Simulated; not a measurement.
# PbPd3, a composed functional: a self-consistent calculation at fixed positions

Program: an electronic-structure code (development build), plane waves with its own PAW datasets. The cell is a known structure type with other elements put in, at an estimated volume. It was generated, and needn't be a real material.

## Input

Lengths are in Å, energies in eV and positions fractional. Keys for the starting density, mixing and convergence are left out.

```yaml
crystal:
  lattice:
    - [4.212388, 0.0, 0.0]
    - [0.0, 4.212388, 0.0]
    - [0.0, 0.0, 4.212388]
  atoms:
    - { symbol: Pb, position: [0.0, 0.0, 0.0] }
    - { symbol: Pd, position: [0.0, 0.5, 0.5] }
    - { symbol: Pd, position: [0.5, 0.0, 0.5] }
    - { symbol: Pd, position: [0.5, 0.5, 0.0] }
kpoints:
  mp_grid: { grid: [4, 4, 4], shift: [0.0, 0.0, 0.0] }
magnetization:
  spin_polarized: false
scf:
  occupations: { method: fermi_dirac, width: 0.0118 }
  lower_state_search: "off"
hamiltonian:
  pseudopotentials: { kind: paw }
  xc: { exchange: { b88: 0.15, slater: 0.85 }, correlation: lyp }
basis:
  ecutwfc: 420
```

## Result

- Free energy: -32015.7776 eV per cell, -8003.9444 eV per atom (its zero depends on the PAW datasets)
- Energy extrapolated to zero smearing: -32015.7769 eV per cell
- Valence electrons: 68
- k-points at the start of the run: 10
- Spin: not polarised

Electrons near each atom are the smooth valence density's integral over a sphere (radii in Å: Pb 1.40, Pd 1.40). The spheres may overlap, only waves up to 11 Å⁻¹ are summed, and the values aren't ionic charges.

| Atom | Electrons |
|---|---|
| Pb 1 | 12.04 |
| Pd 2 | 17.14 |
| Pd 3 | 17.14 |
| Pd 4 | 17.14 |

Long-wave Fourier components of the smooth valence density, as its integral over the cell times exp(-iG·r), in electrons:

| h k l | d, Å | Re | Im |
|---|---|---|---|
| 0 0 1 | 4.212 | -4.49 | 0.00 |
| 0 1 0 | 4.212 | -4.49 | 0.00 |
| 1 0 0 | 4.212 | -4.49 | 0.00 |
| 0 1 1 | 2.979 | -4.15 | 0.00 |
| 0 1 -1 | 2.979 | -4.15 | 0.00 |
| 1 0 1 | 2.979 | -4.15 | 0.00 |
| 1 0 -1 | 2.979 | -4.15 | 0.00 |
| 1 1 0 | 2.979 | -4.15 | 0.00 |
| 1 -1 0 | 2.979 | -4.15 | 0.00 |
| 1 1 1 | 2.432 | 34.3 | 0.00 |
| 1 1 -1 | 2.432 | 34.3 | 0.00 |
| 1 -1 1 | 2.432 | 34.3 | 0.00 |
| 1 -1 -1 | 2.432 | 34.3 | 0.00 |
| 0 0 2 | 2.106 | 28.5 | 0.00 |

This state isn't known to be the ground state.
